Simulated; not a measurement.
# Ba2TiO3, HSE06: a self-consistent calculation at fixed positions

Program: an electronic-structure code (development build), plane waves with its own PAW datasets. The cell is a known structure type with other elements put in, at an estimated volume. It was generated, and needn't be a real material.

## Input

Lengths are in Å, energies in eV and positions fractional. Keys for the starting density, mixing and convergence are left out.

```yaml
crystal:
  lattice:
    - [0.0, 0.0, 3.89068]
    - [0.0, -4.137942, 0.0]
    - [6.762189, 2.068971, -1.94534]
  atoms:
    - { symbol: Ba, position: [0.3539, 0.3539, 0.7078], spin: 0.0 }
    - { symbol: Ba, position: [0.6461, 0.6461, 0.2922], spin: 0.0 }
    - { symbol: Ti, position: [0.0, 0.0, 0.0], spin: 1.0 }
    - { symbol: O, position: [0.0, 0.5, 0.0], spin: 0.0 }
    - { symbol: O, position: [0.1519, 0.1519, 0.3038], spin: 0.0 }
    - { symbol: O, position: [0.8481, 0.8481, 0.6962], spin: 0.0 }
kpoints:
  mp_grid: { grid: [5, 5, 3], shift: [0, 0, 0] }
magnetization:
  spin_polarized: true
scf:
  occupations: { method: fermi_dirac }
hamiltonian:
  pseudopotentials: { kind: paw }
  xc: hse06
basis:
  ecutwfc: 420
```

## Result

- Free energy: -16117.5687 eV per cell, -2686.2614 eV per atom (its zero depends on the PAW datasets)
- Energy extrapolated to zero smearing: -16117.5649 eV per cell
- Valence electrons: 50
- k-points at the start of the run: 38
- Spin: collinear, with every site's spin moment under 0.01 μB

Electrons near each atom are the smooth valence density's integral over a sphere (radii in Å: Ba 1.40, Ti 1.40, O 0.95). The spheres may overlap, only waves up to 11 Å⁻¹ are summed, and the values aren't ionic charges.

| Atom | Electrons |
|---|---|
| Ba 1 | 7.41 |
| Ba 2 | 7.41 |
| Ti 3 | 11.08 |
| O 4 | 5.72 |
| O 5 | 5.66 |
| O 6 | 5.66 |

Long-wave Fourier components of the smooth valence density, as its integral over the cell times exp(-iG·r), in electrons:

| h k l | d, Å | Re | Im |
|---|---|---|---|
| 0 0 1 | 6.762 | 8.50 | 0.00 |
| 0 1 0 | 3.957 | 3.29 | 0.00 |
| 0 1 -1 | 3.957 | 3.29 | 0.00 |
| 1 0 0 | 3.739 | 13.4 | 0.00 |
| 1 0 -1 | 3.739 | 13.4 | 0.00 |
| 0 0 2 | 3.381 | -2.20 | 0.00 |
| 0 1 1 | 3.049 | 0.41 | 0.00 |
| 0 1 -2 | 3.049 | 0.41 | 0.00 |
| 1 0 1 | 2.945 | 8.91 | 0.00 |
| 1 0 -2 | 2.945 | 8.91 | 0.00 |
| 1 1 -1 | 2.834 | 17.4 | 0.00 |
| 1 -1 0 | 2.834 | 17.4 | 0.00 |
| 1 1 0 | 2.614 | -1.98 | 0.00 |
| 1 1 -2 | 2.614 | -1.98 | 0.00 |

This state isn't known to be the ground state. A hybrid can settle in a wrong state on a partly filled d or f shell, so these values are doubtful.
